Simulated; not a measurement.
# Ca2Cd4, r2SCAN: a self-consistent calculation at fixed positions

Program: an electronic-structure code (development build), plane waves with its own PAW datasets. The cell is a known structure type with other elements put in, at an estimated volume. It was generated, and needn't be a real material.

## Input

Lengths are in Å, energies in eV and positions fractional. Keys for the starting density, mixing and convergence are left out.

```yaml
crystal:
  lattice:
    - [-2.474845, 3.96119, 4.245307]
    - [4.94969, 0.0, 0.0]
    - [2.474845, 3.96119, -4.245307]
  atoms:
    - { symbol: Ca, position: [0.3, 0.05, 0.2] }
    - { symbol: Ca, position: [0.7, 0.95, 0.8] }
    - { symbol: Cd, position: [0.89, 0.34, 0.21] }
    - { symbol: Cd, position: [0.29, 0.34, 0.61] }
    - { symbol: Cd, position: [0.11, 0.66, 0.79] }
    - { symbol: Cd, position: [0.71, 0.66, 0.39] }
kpoints:
  mp_grid: { grid: [3, 4, 3], shift: [0.5, 0.5, 0.5] }
magnetization:
  spin_polarized: false
scf:
  occupations: { method: fermi_dirac }
  lower_state_search: "off"
hamiltonian:
  pseudopotentials: { kind: paw }
  xc: r2scan
basis:
  ecutwfc: 500
```

## Result

- Free energy: -36718.2261 eV per cell, -6119.7043 eV per atom (its zero depends on the PAW datasets)
- Energy extrapolated to zero smearing: -36718.1682 eV per cell
- Valence electrons: 100
- k-points at the start of the run: 12
- Spin: not polarised

Electrons near each atom are the smooth valence density's integral over a sphere (radii in Å: Ca 1.40, Cd 1.40). The spheres may overlap, only waves up to 11 Å⁻¹ are summed, and the values aren't ionic charges.

| Atom | Electrons |
|---|---|
| Ca 1 | 8.30 |
| Ca 2 | 8.30 |
| Cd 3 | 18.77 |
| Cd 4 | 18.77 |
| Cd 5 | 18.77 |
| Cd 6 | 18.77 |

Long-wave Fourier components of the smooth valence density, as its integral over the cell times exp(-iG·r), in electrons:

| h k l | d, Å | Re | Im |
|---|---|---|---|
| 0 0 1 | 5.792 | -13.6 | 0.00 |
| 1 0 0 | 5.792 | 13.6 | 0.00 |
| 0 1 0 | 4.276 | -21.4 | 0.00 |
| 1 -1 -1 | 4.276 | -21.4 | 0.00 |
| 1 0 -1 | 4.245 | -16.1 | 0.00 |
| 1 0 1 | 3.961 | 37.5 | 0.00 |
| 0 1 -1 | 2.985 | 21.4 | 0.00 |
| 1 1 0 | 2.985 | -21.4 | 0.00 |
| 1 -1 -2 | 2.985 | 21.4 | 0.00 |
| 2 -1 -1 | 2.985 | -21.4 | 0.00 |
| 0 1 2 | 2.906 | -33.1 | 0.00 |
| 1 1 1 | 2.906 | -33.0 | 0.00 |
| 1 -1 1 | 2.906 | -33.0 | 0.00 |
| 2 -1 0 | 2.906 | -33.1 | 0.00 |

This state isn't known to be the ground state.
